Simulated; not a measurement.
# Lu2Zn2, r2SCAN: a self-consistent calculation at fixed positions

Program: an electronic-structure code (development build), plane waves with its own PAW datasets. The cell is strained, with displaced atoms. It was generated, and needn't be a real material.

## Input

Lengths are in Å, energies in eV and positions fractional. Keys for the starting density, mixing and convergence are left out.

```yaml
crystal:
  lattice:
    - [6.889624, 0.043231, 0.17949]
    - [0.021615, 3.421911, 0.007395]
    - [0.089745, 0.007395, 3.478025]
  atoms:
    - { symbol: Lu, position: [0.981225, 0.0625, 0.002631] }
    - { symbol: Lu, position: [0.537696, 0.927422, 0.998806] }
    - { symbol: Zn, position: [0.242252, 0.608332, 0.601219] }
    - { symbol: Zn, position: [0.742942, 0.52629, 0.572173] }
kpoints:
  mp_grid: { grid: [3, 5, 5], shift: [0.0, 0.5, 0.0] }
magnetization:
  spin_polarized: false
scf:
  occupations: { method: fermi_dirac, width: 0.0368 }
  lower_state_search: "off"
hamiltonian:
  pseudopotentials: { kind: paw }
  xc: r2scan
basis:
  ecutwfc: 500
```

## Result

- Free energy: -36138.9848 eV per cell, -9034.7462 eV per atom (its zero depends on the PAW datasets)
- Energy extrapolated to zero smearing: -36138.9795 eV per cell
- Valence electrons: 74
- k-points at the start of the run: 38
- Spin: not polarised

Electrons near each atom are the smooth valence density's integral over a sphere (radii in Å: Lu 1.40, Zn 1.40). The spheres may overlap, only waves up to 11 Å⁻¹ are summed, and the values aren't ionic charges.

| Atom | Electrons |
|---|---|
| Lu 1 | 22.91 |
| Lu 2 | 23.00 |
| Zn 3 | 11.29 |
| Zn 4 | 11.62 |

Long-wave Fourier components of the smooth valence density, as its integral over the cell times exp(-iG·r), in electrons:

| h k l | d, Å | Re | Im |
|---|---|---|---|
| 1 0 0 | 6.882 | 0.51 | 8.08 |
| 0 0 1 | 3.474 | 21.5 | 9.38 |
| 2 0 0 | 3.441 | 16.2 | -5.84 |
| 0 1 0 | 3.422 | 17.5 | 8.33 |
| 1 0 1 | 3.168 | 1.75 | 5.08 |
| 1 1 0 | 3.079 | 3.79 | -10.1 |
| 1 -1 0 | 3.049 | -2.13 | 17.5 |
| 1 0 -1 | 3.039 | -0.93 | 5.62 |
| 2 0 1 | 2.511 | 42.0 | -10.1 |
| 0 1 1 | 2.443 | 34.9 | -10.8 |
| 2 1 0 | 2.442 | 43.2 | -7.20 |
| 0 1 -1 | 2.433 | 41.7 | 2.77 |
| 2 -1 0 | 2.411 | 33.1 | 3.85 |
| 2 0 -1 | 2.384 | 38.8 | 5.50 |

This state isn't known to be the ground state.
